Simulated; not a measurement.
# Sc2Ce2Si2, PBE: a self-consistent calculation at fixed positions

Program: an electronic-structure code (development build), plane waves with its own PAW datasets. The cell is a slab in vacuum. It was generated, and needn't be a real material.

## Input

Lengths are in Å, energies in eV and positions fractional. Keys for the starting density, mixing and convergence are left out.

```yaml
crystal:
  lattice:
    - [4.410858, 0.0, 0.0]
    - [0.127077, 4.442516, 0.0]
    - [0.0, 0.0, 18.538744]
  atoms:
    - { symbol: Sc, position: [0.580146, 0.057334, 0.055746] }
    - { symbol: Sc, position: [0.050075, 0.569523, 0.048867] }
    - { symbol: Ce, position: [0.572304, 0.553276, 0.203651] }
    - { symbol: Ce, position: [0.062828, 0.033218, 0.327395] }
    - { symbol: Si, position: [0.560084, 0.548911, 0.365626] }
    - { symbol: Si, position: [0.029087, 0.042532, 0.160464] }
kpoints:
  mp_grid: { grid: [4, 4, 1], shift: [0.0, 0.5, 0.0] }
magnetization:
  spin_polarized: false
scf:
  occupations: { method: fermi_dirac }
  lower_state_search: "off"
hamiltonian:
  pseudopotentials: { kind: paw }
  xc: pbe
basis:
  ecutwfc: 420
```

## Result

- Free energy: -18693.8363 eV per cell, -3115.6394 eV per atom (its zero depends on the PAW datasets)
- Energy extrapolated to zero smearing: -18693.4917 eV per cell
- Valence electrons: 54
- k-points at the start of the run: 8
- Spin: not polarised

Electrons near each atom are the smooth valence density's integral over a sphere (radii in Å: Sc 1.40, Ce 1.40, Si 1.40). The spheres may overlap, only waves up to 11 Å⁻¹ are summed, and the values aren't ionic charges.

| Atom | Electrons |
|---|---|
| Sc 1 | 9.45 |
| Sc 2 | 9.41 |
| Ce 3 | 9.29 |
| Ce 4 | 9.22 |
| Si 5 | 3.02 |
| Si 6 | 3.23 |

Long-wave Fourier components of the smooth valence density, as its integral over the cell times exp(-iG·r), in electrons:

| h k l | d, Å | Re | Im |
|---|---|---|---|
| 0 0 1 | 18.539 | 17.8 | -34.6 |
| 0 0 2 | 9.269 | -0.79 | -9.27 |
| 0 0 3 | 6.180 | 11.8 | -10.7 |
| 0 0 4 | 4.635 | 0.42 | -15.2 |
| 0 1 0 | 4.442 | 0.44 | 1.62 |
| 1 0 0 | 4.409 | 0.80 | 2.37 |
| 0 1 1 | 4.320 | -1.38 | 0.94 |
| 0 1 -1 | 4.320 | -3.50 | 1.42 |
| 1 0 1 | 4.289 | -0.14 | 2.91 |
| 1 0 -1 | 4.289 | -3.16 | 2.54 |
| 0 1 2 | 4.006 | 2.19 | 4.24 |
| 0 1 -2 | 4.006 | -0.61 | -4.86 |
| 1 0 2 | 3.982 | 5.43 | 4.75 |
| 1 0 -2 | 3.982 | -2.01 | -4.82 |

This state isn't known to be the ground state.
